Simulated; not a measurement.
# NaCa7S8, PBE: a self-consistent calculation at fixed positions

Program: an electronic-structure code (development build), plane waves with its own PAW datasets. The cell is a crystal's, with a point defect. It was generated, and needn't be a real material.

## Input

Lengths are in Å, energies in eV and positions fractional. Keys for the starting density, mixing and convergence are left out.

```yaml
crystal:
  lattice:
    - [0.0, 5.76426988, 5.76426988]
    - [5.76426988, 0.0, 5.76426988]
    - [5.76426988, 5.76426988, 0.0]
  atoms:
    - { symbol: Na, position: [0.0, 0.0, 0.0] }
    - { symbol: Ca, position: [0.0, 0.0, 0.5] }
    - { symbol: Ca, position: [0.0, 0.5, 0.0] }
    - { symbol: Ca, position: [0.0, 0.5, 0.5] }
    - { symbol: Ca, position: [0.5, 0.0, 0.0] }
    - { symbol: Ca, position: [0.5, 0.0, 0.5] }
    - { symbol: Ca, position: [0.5, 0.5, 0.0] }
    - { symbol: Ca, position: [0.5, 0.5, 0.5] }
    - { symbol: S, position: [0.25, 0.25, 0.25] }
    - { symbol: S, position: [0.252591699, 0.252591699, 0.747408301], spin: 0.1667 }
    - { symbol: S, position: [0.252591699, 0.747408301, 0.252591699], spin: 0.1667 }
    - { symbol: S, position: [0.252591699, 0.747408301, 0.747408301], spin: 0.1667 }
    - { symbol: S, position: [0.747408301, 0.252591699, 0.252591699], spin: 0.1667 }
    - { symbol: S, position: [0.747408301, 0.252591699, 0.747408301], spin: 0.1667 }
    - { symbol: S, position: [0.747408301, 0.747408301, 0.252591699], spin: 0.1667 }
    - { symbol: S, position: [0.75, 0.75, 0.75] }
kpoints:
  mp_grid: { grid: [3, 3, 3], shift: [0.0, 0.0, 0.0] }
magnetization:
  spin_polarized: true
scf:
  occupations: { method: fermi_dirac }
hamiltonian:
  pseudopotentials: { kind: paw }
  xc: pbe
basis:
  ecutwfc: 420
```

## Result

- Free energy: -21452.1139 eV per cell, -1340.7571 eV per atom (its zero depends on the PAW datasets)
- Energy extrapolated to zero smearing: -21452.0138 eV per cell
- Valence electrons: 127
- k-points at the start of the run: 4
- Spin: collinear, with every site's spin moment under 0.01 μB

Electrons near each atom are the smooth valence density's integral over a sphere (radii in Å: Na 1.40, Ca 1.40, S 1.32). The spheres may overlap, only waves up to 11 Å⁻¹ are summed, and the values aren't ionic charges.

| Atom | Electrons |
|---|---|
| Na 1 | 8.27 |
| Ca 2 | 8.42 |
| Ca 3 | 8.42 |
| Ca 4 | 8.42 |
| Ca 5 | 8.42 |
| Ca 6 | 8.42 |
| Ca 7 | 8.42 |
| Ca 8 | 8.46 |
| S 9 | 5.36 |
| S 10 | 5.33 |
| S 11 | 5.33 |
| S 12 | 5.33 |
| S 13 | 5.33 |
| S 14 | 5.33 |
| S 15 | 5.33 |
| S 16 | 5.36 |

Long-wave Fourier components of the smooth valence density, as its integral over the cell times exp(-iG·r), in electrons:

| h k l | d, Å | Re | Im |
|---|---|---|---|
| 0 1 0 | 6.656 | -0.80 | 0.00 |
| 1 0 0 | 6.656 | -0.80 | 0.00 |
| 0 0 1 | 6.656 | -0.80 | 0.00 |
| 1 1 1 | 6.656 | -0.80 | 0.00 |
| 0 1 -1 | 4.076 | 0.52 | 0.00 |
| 1 0 -1 | 4.076 | 0.52 | 0.00 |
| 1 1 2 | 4.076 | 0.52 | 0.00 |
| 1 2 1 | 4.076 | 0.52 | 0.00 |
| 1 -1 0 | 4.076 | 0.52 | 0.00 |
| 2 1 1 | 4.076 | 0.52 | 0.00 |
| 0 2 1 | 3.476 | 0.88 | 0.00 |
| 2 0 1 | 3.476 | 0.88 | 0.00 |
| 1 1 -1 | 3.476 | 0.88 | 0.00 |
| 1 2 0 | 3.476 | 0.88 | 0.00 |

This state isn't known to be the ground state.
